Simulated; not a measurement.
# Cd2Cr4Ga8, r2SCAN: a self-consistent calculation at fixed positions

Program: an electronic-structure code (development build), plane waves with its own PAW datasets. The cell is a slab in vacuum. It was generated, and needn't be a real material.

## Input

Lengths are in Å, energies in eV and positions fractional. Keys for the starting density, mixing and convergence are left out.

```yaml
crystal:
  lattice:
    - [6.995751, 0.0, 0.0]
    - [-3.557212, 5.946361, 0.0]
    - [0.0, 0.0, 21.43639717]
  atoms:
    - { symbol: Cd, position: [0.90425, 0.087339, 0.44165027] }
    - { symbol: Cd, position: [0.578721, 0.438629, 0.50501014] }
    - { symbol: Cr, position: [0.587478, 0.9215, 0.60049659] }
    - { symbol: Cr, position: [0.23106, 0.734453, 0.47393176] }
    - { symbol: Cr, position: [0.083575, 0.426378, 0.60347814] }
    - { symbol: Cr, position: [0.085818, 0.926781, 0.60053532] }
    - { symbol: Ga, position: [0.954717, 0.619833, 0.54203389] }
    - { symbol: Ga, position: [0.908309, 0.067672, 0.54498478] }
    - { symbol: Ga, position: [0.393239, 0.050082, 0.53991573] }
    - { symbol: Ga, position: [0.098303, 0.905526, 0.40481938] }
    - { symbol: Ga, position: [0.584438, 0.417756, 0.39652186] }
    - { symbol: Ga, position: [0.530505, 0.905756, 0.4047516] }
    - { symbol: Ga, position: [0.389439, 0.604327, 0.53904991] }
    - { symbol: Ga, position: [0.095473, 0.465007, 0.40185961] }
kpoints:
  mp_grid: { grid: [3, 3, 1], shift: [0.0, 0.0, 0.0] }
magnetization:
  spin_polarized: false
scf:
  occupations: { method: fermi_dirac }
  lower_state_search: "off"
hamiltonian:
  pseudopotentials: { kind: paw }
  xc: r2scan
efield:
  axis: 3
  dipole_correction: true
  amplitude: 0.094
basis:
  ecutwfc: 500
```

## Result

- Free energy: -60365.8779 eV per cell, -4311.8484 eV per atom (its zero depends on the PAW datasets)
- Energy extrapolated to zero smearing: -60365.6075 eV per cell
- Valence electrons: 200
- k-points at the start of the run: 5
- Spin: not polarised

Electrons near each atom are the smooth valence density's integral over a sphere (radii in Å: Cd 1.40, Cr 1.40, Ga 1.40). The spheres may overlap, only waves up to 11 Å⁻¹ are summed, and the values aren't ionic charges.

| Atom | Electrons |
|---|---|
| Cd 1 | 19.19 |
| Cd 2 | 19.16 |
| Cr 3 | 13.21 |
| Cr 4 | 14.03 |
| Cr 5 | 13.11 |
| Cr 6 | 13.34 |
| Ga 7 | 12.64 |
| Ga 8 | 12.66 |
| Ga 9 | 12.48 |
| Ga 10 | 11.96 |
| Ga 11 | 11.75 |
| Ga 12 | 12.01 |
| Ga 13 | 12.69 |
| Ga 14 | 12.07 |

Long-wave Fourier components of the smooth valence density, as its integral over the cell times exp(-iG·r), in electrons:

| h k l | d, Å | Re | Im |
|---|---|---|---|
| 0 0 1 | 21.436 | -177 | -0.49 |
| 0 0 2 | 10.718 | 118 | -0.46 |
| 0 0 3 | 7.146 | -46.4 | 3.66 |
| 1 -1 0 | 6.056 | -10.1 | 10.2 |
| 1 0 0 | 6.003 | 11.9 | -10.3 |
| 0 1 0 | 5.946 | 10.2 | 13.7 |
| 1 -1 1 | 5.828 | 4.74 | -9.20 |
| 1 -1 -1 | 5.828 | 11.2 | -6.32 |
| 1 0 1 | 5.781 | -5.80 | 11.9 |
| 1 0 -1 | 5.781 | -12.3 | 5.39 |
| 0 1 1 | 5.730 | -11.5 | -8.71 |
| 0 1 -1 | 5.730 | -4.16 | -15.7 |
| 0 0 4 | 5.359 | -13.7 | -9.03 |
| 1 -1 2 | 5.273 | 0.78 | 3.31 |

This state isn't known to be the ground state.
